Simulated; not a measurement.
# Y8Cr4, PBE: a self-consistent calculation at fixed positions

Program: an electronic-structure code (development build), plane waves with its own PAW datasets. The cell is a known structure type with other elements put in, then strained and with its atoms displaced. It was generated, and needn't be a real material.

## Input

Lengths are in Å, energies in eV and positions fractional. Keys for the starting density, mixing and convergence are left out.

```yaml
crystal:
  lattice:
    - [7.210879, -0.014803, -0.056784]
    - [-0.009551, 4.647162, -0.019844]
    - [-0.067948, -0.036803, 8.586351]
  atoms:
    - { symbol: "Y", position: [0.005618, 0.222204, 0.692646] }
    - { symbol: "Y", position: [0.478339, 0.735458, 0.185333] }
    - { symbol: "Y", position: [0.525621, 0.260925, 0.817405] }
    - { symbol: "Y", position: [0.973087, 0.74986, 0.301004] }
    - { symbol: Cr, position: [0.247983, 0.253407, 0.404517] }
    - { symbol: Cr, position: [0.235801, 0.760886, 0.902417] }
    - { symbol: Cr, position: [0.743765, 0.267978, 0.088759] }
    - { symbol: Cr, position: [0.757153, 0.727882, 0.589675] }
    - { symbol: "Y", position: [0.162282, 0.260186, 0.094267] }
    - { symbol: "Y", position: [0.334015, 0.742255, 0.586884] }
    - { symbol: "Y", position: [0.656853, 0.239806, 0.425873] }
    - { symbol: "Y", position: [0.860695, 0.76007, 0.917171] }
kpoints:
  mp_grid: { grid: [3, 4, 2], shift: [0.0, 0.0, 0.5] }
magnetization:
  spin_polarized: false
scf:
  occupations: { method: fermi_dirac }
  lower_state_search: "off"
hamiltonian:
  pseudopotentials: { kind: paw }
  xc: pbe
basis:
  ecutwfc: 420
```

## Result

- Free energy: -44292.5941 eV per cell, -3691.0495 eV per atom (its zero depends on the PAW datasets)
- Energy extrapolated to zero smearing: -44292.1191 eV per cell
- Valence electrons: 144
- k-points at the start of the run: 12
- Spin: not polarised

Electrons near each atom are the smooth valence density's integral over a sphere (radii in Å: Y 1.40, Cr 1.40). The spheres may overlap, only waves up to 11 Å⁻¹ are summed, and the values aren't ionic charges.

| Atom | Electrons |
|---|---|
| Y 1 | 8.95 |
| Y 2 | 8.91 |
| Y 3 | 8.92 |
| Y 4 | 8.93 |
| Cr 5 | 13.23 |
| Cr 6 | 13.27 |
| Cr 7 | 13.24 |
| Cr 8 | 13.25 |
| Y 9 | 9.10 |
| Y 10 | 9.04 |
| Y 11 | 9.07 |
| Y 12 | 9.13 |

Long-wave Fourier components of the smooth valence density, as its integral over the cell times exp(-iG·r), in electrons:

| h k l | d, Å | Re | Im |
|---|---|---|---|
| 0 0 1 | 8.585 | 0.82 | 0.10 |
| 1 0 0 | 7.210 | 2.51 | 0.44 |
| 1 0 -1 | 5.565 | 4.78 | -1.78 |
| 1 0 1 | 5.479 | 2.89 | 0.81 |
| 0 1 0 | 4.647 | -2.21 | 0.05 |
| 0 0 2 | 4.293 | 10.9 | -0.53 |
| 0 1 -1 | 4.101 | 12.7 | -1.61 |
| 0 1 1 | 4.072 | -12.5 | 2.05 |
| 1 -1 0 | 3.913 | 1.17 | -4.83 |
| 1 1 0 | 3.899 | 3.39 | 0.94 |
| 1 0 -2 | 3.714 | -19.2 | 1.30 |
| 1 0 2 | 3.663 | 16.7 | 2.96 |
| 2 0 0 | 3.605 | -26.9 | -0.40 |
| 1 1 -1 | 3.571 | 18.1 | -3.16 |

This state isn't known to be the ground state.
